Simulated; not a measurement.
# Ga4Ca4N4, r2SCAN: a self-consistent calculation at fixed positions

Program: an electronic-structure code (development build), plane waves with its own PAW datasets. The cell is a slab in vacuum. It was generated, and needn't be a real material.

## Input

Lengths are in Å, energies in eV and positions fractional. Keys for the starting density, mixing and convergence are left out.

```yaml
crystal:
  lattice:
    - [3.71533, 0.0, 0.0]
    - [0.026236, 7.61041, 0.0]
    - [0.0, 0.0, 22.7479648]
  atoms:
    - { symbol: Ga, position: [0.536336, 0.087278, 0.45906909] }
    - { symbol: Ga, position: [0.55906, 0.074112, 0.62566886] }
    - { symbol: Ga, position: [0.030213, 0.916312, 0.38099344] }
    - { symbol: Ga, position: [0.999007, 0.899385, 0.54441692] }
    - { symbol: Ca, position: [0.488933, 0.634732, 0.45775994] }
    - { symbol: Ca, position: [0.551737, 0.654088, 0.6263402] }
    - { symbol: Ca, position: [0.9987, 0.348704, 0.38449941] }
    - { symbol: Ca, position: [0.013729, 0.335981, 0.54479849] }
    - { symbol: "N", position: [0.519135, 0.315357, 0.46272993] }
    - { symbol: "N", position: [0.55689, 0.304297, 0.62409948] }
    - { symbol: "N", position: [0.99378, 0.653079, 0.3736598] }
    - { symbol: "N", position: [0.027888, 0.654393, 0.54900613] }
kpoints:
  mp_grid: { grid: [5, 3, 1], shift: [0.5, 0.5, 0.0] }
magnetization:
  spin_polarized: false
scf:
  occupations: { method: gaussian, width: 0.0936 }
  lower_state_search: "off"
hamiltonian:
  pseudopotentials: { kind: paw }
  xc: r2scan
efield:
  axis: 3
  dipole_correction: true
  amplitude: -0.184
basis:
  ecutwfc: 500
```

## Result

- Free energy: -23991.2320 eV per cell, -1999.2693 eV per atom (its zero depends on the PAW datasets)
- Energy extrapolated to zero smearing: -23991.2207 eV per cell
- Valence electrons: 112
- k-points at the start of the run: 8
- Spin: not polarised

Electrons near each atom are the smooth valence density's integral over a sphere (radii in Å: Ga 1.40, Ca 1.40, N 1.02). The spheres may overlap, only waves up to 11 Å⁻¹ are summed, and the values aren't ionic charges.

| Atom | Electrons |
|---|---|
| Ga 1 | 12.51 |
| Ga 2 | 12.42 |
| Ga 3 | 11.91 |
| Ga 4 | 12.22 |
| Ca 5 | 8.43 |
| Ca 6 | 8.38 |
| Ca 7 | 8.48 |
| Ca 8 | 8.48 |
| N 9 | 4.92 |
| N 10 | 4.77 |
| N 11 | 4.62 |
| N 12 | 4.79 |

Long-wave Fourier components of the smooth valence density, as its integral over the cell times exp(-iG·r), in electrons:

| h k l | d, Å | Re | Im |
|---|---|---|---|
| 0 0 1 | 22.748 | -93.3 | 1.64 |
| 0 0 2 | 11.374 | 48.0 | -1.52 |
| 0 1 0 | 7.610 | 11.9 | -0.42 |
| 0 0 3 | 7.583 | -0.99 | -0.42 |
| 0 1 1 | 7.217 | -7.10 | 2.00 |
| 0 1 -1 | 7.217 | -12.4 | -0.56 |
| 0 1 2 | 6.325 | 2.20 | -2.89 |
| 0 1 -2 | 6.325 | 6.83 | 0.19 |
| 0 0 4 | 5.687 | -25.5 | 2.48 |
| 0 1 3 | 5.372 | -0.86 | 2.35 |
| 0 1 -3 | 5.372 | 2.68 | 1.14 |
| 0 1 4 | 4.556 | 3.81 | -0.78 |
| 0 1 -4 | 4.556 | -11.5 | -2.37 |
| 0 0 5 | 4.550 | 24.6 | -2.80 |

This state isn't known to be the ground state.
